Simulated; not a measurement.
# K4ZnAs2, HSE06: a self-consistent calculation at fixed positions

Program: an electronic-structure code (development build), plane waves with its own PAW datasets. The cell is strained, with displaced atoms. It was generated, and needn't be a real material.

## Input

Lengths are in Å, energies in eV and positions fractional. Keys for the starting density, mixing and convergence are left out.

```yaml
crystal:
  lattice:
    - [5.719277, -0.005527, -0.017551]
    - [2.854453, 4.93071, 0.001994]
    - [2.830593, 1.661081, 8.80952]
  atoms:
    - { symbol: K, position: [0.793829, 0.783084, 0.629152] }
    - { symbol: K, position: [0.211412, 0.205389, 0.371686] }
    - { symbol: K, position: [0.60658, 0.618656, 0.153592] }
    - { symbol: K, position: [0.382149, 0.382051, 0.846816] }
    - { symbol: Zn, position: [0.002325, 0.996362, 0.002845] }
    - { symbol: As, position: [0.91037, 0.917855, 0.254883] }
    - { symbol: As, position: [0.079255, 0.088649, 0.752922] }
kpoints:
  mp_grid: { grid: [3, 3, 1], shift: [0, 0, 0] }
magnetization:
  spin_polarized: false
scf:
  occupations: { method: fermi_dirac }
hamiltonian:
  pseudopotentials: { kind: paw }
  xc: hse06
basis:
  ecutwfc: 420
```

## Result

The hybrid ran on the mesh above. Its free energy and density were then corrected to a 4×4×2 mesh, by adding the change that a PBE run showed between the two meshes.

- Free energy: -19191.5306 eV per cell, -2741.6472 eV per atom (its zero depends on the PAW datasets)
- Valence electrons: 78
- k-points at the start of the run: 5
- Spin: not polarised

Electrons near each atom are the smooth valence density's integral over a sphere (radii in Å: K 1.40, Zn 1.40, As 1.40). The spheres may overlap, only waves up to 11 Å⁻¹ are summed, and the values aren't ionic charges.

| Atom | Electrons |
|---|---|
| K 1 | 7.83 |
| K 2 | 7.82 |
| K 3 | 7.83 |
| K 4 | 7.83 |
| Zn 5 | 11.55 |
| As 6 | 14.12 |
| As 7 | 14.13 |

Long-wave Fourier components of the smooth valence density, as its integral over the cell times exp(-iG·r), in electrons:

| h k l | d, Å | Re | Im |
|---|---|---|---|
| 0 0 1 | 8.815 | 9.26 | -0.18 |
| 1 0 0 | 4.874 | 25.7 | 0.15 |
| 1 1 1 | 4.857 | 26.2 | -0.65 |
| 0 1 0 | 4.846 | 25.7 | -0.08 |
| 1 1 0 | 4.635 | 12.3 | 0.05 |
| 0 1 1 | 4.629 | 13.1 | -0.92 |
| 1 0 1 | 4.626 | 12.4 | 0.04 |
| 0 0 2 | 4.407 | -20.5 | 0.90 |
| 1 0 -1 | 3.978 | -8.11 | -1.19 |
| 1 1 2 | 3.953 | -7.75 | -0.10 |
| 0 1 -1 | 3.946 | -8.19 | 0.60 |
| 1 1 -1 | 3.617 | 10.8 | 0.11 |
| 0 1 2 | 3.615 | 11.3 | 1.53 |
| 1 0 2 | 3.601 | 10.9 | -0.04 |

This state isn't known to be the ground state.
